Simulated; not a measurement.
# Te2Ni2Lu7, r2SCAN: a self-consistent calculation at fixed positions

Program: an electronic-structure code (development build), plane waves with its own PAW datasets. The cell is disordered. It was generated, and needn't be a real material.

## Input

Lengths are in Å, energies in eV and positions fractional. Keys for the starting density, mixing and convergence are left out.

```yaml
crystal:
  lattice:
    - [6.457705, -0.270141, 0.809659]
    - [0.08392, 7.177564, 0.252699]
    - [1.742149, -0.318572, 6.552182]
  atoms:
    - { symbol: Te, position: [0.235207, 0.929492, 0.62748] }
    - { symbol: Ni, position: [0.926662, 0.134153, 0.860019] }
    - { symbol: Ni, position: [0.040501, 0.403369, 0.060879] }
    - { symbol: Te, position: [0.282768, 0.949895, 0.993517] }
    - { symbol: Lu, position: [0.322354, 0.664837, 0.279513] }
    - { symbol: Lu, position: [0.609789, 0.406985, 0.889192] }
    - { symbol: Lu, position: [0.766179, 0.721626, 0.519143] }
    - { symbol: Lu, position: [0.55144, 0.080073, 0.232713] }
    - { symbol: Lu, position: [0.932021, 0.190929, 0.441427] }
    - { symbol: Lu, position: [0.301883, 0.353443, 0.619832] }
    - { symbol: Lu, position: [0.881094, 0.752394, 0.989129] }
kpoints:
  mp_grid: { grid: [3, 3, 3], shift: [0.0, 0.0, 0.0] }
magnetization:
  spin_polarized: false
scf:
  occupations: { method: fermi_dirac, width: 0.0571 }
  lower_state_search: "off"
hamiltonian:
  pseudopotentials: { kind: paw }
  xc: r2scan
basis:
  ecutwfc: 500
```

## Result

- Free energy: -128884.5983 eV per cell, -11716.7817 eV per atom (its zero depends on the PAW datasets)
- Energy extrapolated to zero smearing: -128884.5401 eV per cell
- Valence electrons: 243
- k-points at the start of the run: 14
- Spin: not polarised

Electrons near each atom are the smooth valence density's integral over a sphere (radii in Å: Te 1.40, Ni 1.38, Lu 1.40). The spheres may overlap, only waves up to 11 Å⁻¹ are summed, and the values aren't ionic charges.

| Atom | Electrons |
|---|---|
| Te 1 | 14.41 |
| Ni 2 | 17.70 |
| Ni 3 | 17.33 |
| Te 4 | 14.29 |
| Lu 5 | 22.90 |
| Lu 6 | 22.84 |
| Lu 7 | 22.71 |
| Lu 8 | 22.95 |
| Lu 9 | 22.74 |
| Lu 10 | 22.85 |
| Lu 11 | 22.90 |

Long-wave Fourier components of the smooth valence density, as the integral over the cell of the density times exp(-iG·r), in electrons:

| h k l | d, Å | Re | Im |
|---|---|---|---|
| 0 1 0 | 7.180 | 3.75 | -10.0 |
| 0 0 1 | 6.288 | 8.91 | -1.43 |
| 1 0 0 | 6.033 | 13.2 | 2.93 |
| 1 0 1 | 5.511 | 2.89 | 26.9 |
| 0 1 -1 | 4.731 | -22.0 | 10.8 |
| 0 1 1 | 4.730 | 12.8 | -7.31 |
| 1 -1 0 | 4.673 | 10.3 | 5.31 |
| 1 1 0 | 4.566 | 3.36 | -3.13 |
| 1 -1 1 | 4.418 | 7.72 | 22.3 |
| 1 1 1 | 4.327 | 15.0 | 15.3 |
| 1 0 -1 | 3.711 | 12.5 | -2.56 |
| 0 2 0 | 3.590 | -27.8 | -1.70 |
| 1 0 2 | 3.353 | 12.2 | 39.5 |
| 1 -1 -1 | 3.316 | -48.6 | -78.2 |

This state isn't known to be the ground state. Spin polarisation was switched off, and a magnetic state may lie much lower.
